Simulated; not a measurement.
# Ca3Al2Si2H2I2, a composed functional: a self-consistent calculation at fixed positions

Program: an electronic-structure code (development build), plane waves with its own PAW datasets. The cell is a stack of two films. It was generated, and needn't be a real material.

## Input

Lengths are in Å, energies in eV and positions fractional. Keys for the starting density, mixing and convergence are left out.

```yaml
crystal:
  lattice:
    - [8.0312, -0.003882, -0.04939]
    - [-0.001979, 4.254852, -0.013062]
    - [-0.050646, -0.026273, 8.409174]
  atoms:
    - { symbol: Ca, position: [0.035979, 0.066704, 0.062796] }
    - { symbol: Al, position: [0.640534, 0.533258, 0.169465] }
    - { symbol: Al, position: [0.386778, 0.061966, 0.320777] }
    - { symbol: Si, position: [0.302361, 0.549838, 0.185865] }
    - { symbol: Si, position: [0.739207, 0.045376, 0.31948] }
    - { symbol: Ca, position: [0.305041, 0.708742, 0.803689] }
    - { symbol: Ca, position: [0.98637, 0.173631, 0.528013] }
    - { symbol: H, position: [0.165481, 0.719812, 0.580898] }
    - { symbol: H, position: [0.153456, 0.221957, 0.824253] }
    - { symbol: I, position: [0.832887, 0.765347, 0.814943] }
    - { symbol: I, position: [0.486366, 0.221379, 0.54289] }
kpoints:
  mp_grid: { grid: [3, 4, 2], shift: [0.5, 0.0, 0.0] }
magnetization:
  spin_polarized: false
scf:
  occupations: { method: fermi_dirac }
  lower_state_search: "off"
hamiltonian:
  pseudopotentials: { kind: paw }
  xc: { exchange: rpw86, correlation: pbe }
basis:
  ecutwfc: 420
```

## Result

- Free energy: -23064.0734 eV per cell, -2096.7339 eV per atom (its zero depends on the PAW datasets)
- Energy extrapolated to zero smearing: -23064.0445 eV per cell
- Valence electrons: 80
- k-points at the start of the run: 14
- Spin: not polarised

Electrons near each atom are the smooth valence density's integral over a sphere (radii in Å: Ca 1.40, Al 1.40, Si 1.40, H 0.66, I 1.40). The spheres may overlap, only waves up to 11 Å⁻¹ are summed, and the values aren't ionic charges.

| Atom | Electrons |
|---|---|
| Ca 1 | 8.42 |
| Al 2 | 1.88 |
| Al 3 | 2.59 |
| Si 4 | 3.27 |
| Si 5 | 3.30 |
| Ca 6 | 8.37 |
| Ca 7 | 8.38 |
| H 8 | 0.64 |
| H 9 | 0.64 |
| I 10 | 15.13 |
| I 11 | 15.36 |

Long-wave Fourier components of the smooth valence density, as its integral over the cell times exp(-iG·r), in electrons:

| h k l | d, Å | Re | Im |
|---|---|---|---|
| 0 0 1 | 8.409 | -6.84 | 15.9 |
| 1 0 0 | 8.031 | 3.24 | 1.41 |
| 1 0 -1 | 5.843 | 18.3 | -2.26 |
| 1 0 1 | 5.773 | 11.4 | 3.41 |
| 0 1 0 | 4.255 | 11.4 | -2.22 |
| 0 0 2 | 4.204 | 3.62 | -0.42 |
| 2 0 0 | 4.015 | 8.81 | 14.7 |
| 0 1 -1 | 3.806 | 11.9 | 22.7 |
| 0 1 1 | 3.787 | -15.4 | 19.4 |
| 1 -1 0 | 3.761 | 13.1 | -3.49 |
| 1 1 0 | 3.758 | 3.55 | 10.7 |
| 1 0 -2 | 3.744 | 6.08 | -6.36 |
| 1 0 2 | 3.706 | -7.50 | -1.03 |
| 2 0 -1 | 3.641 | -2.83 | 5.49 |

This state isn't known to be the ground state.
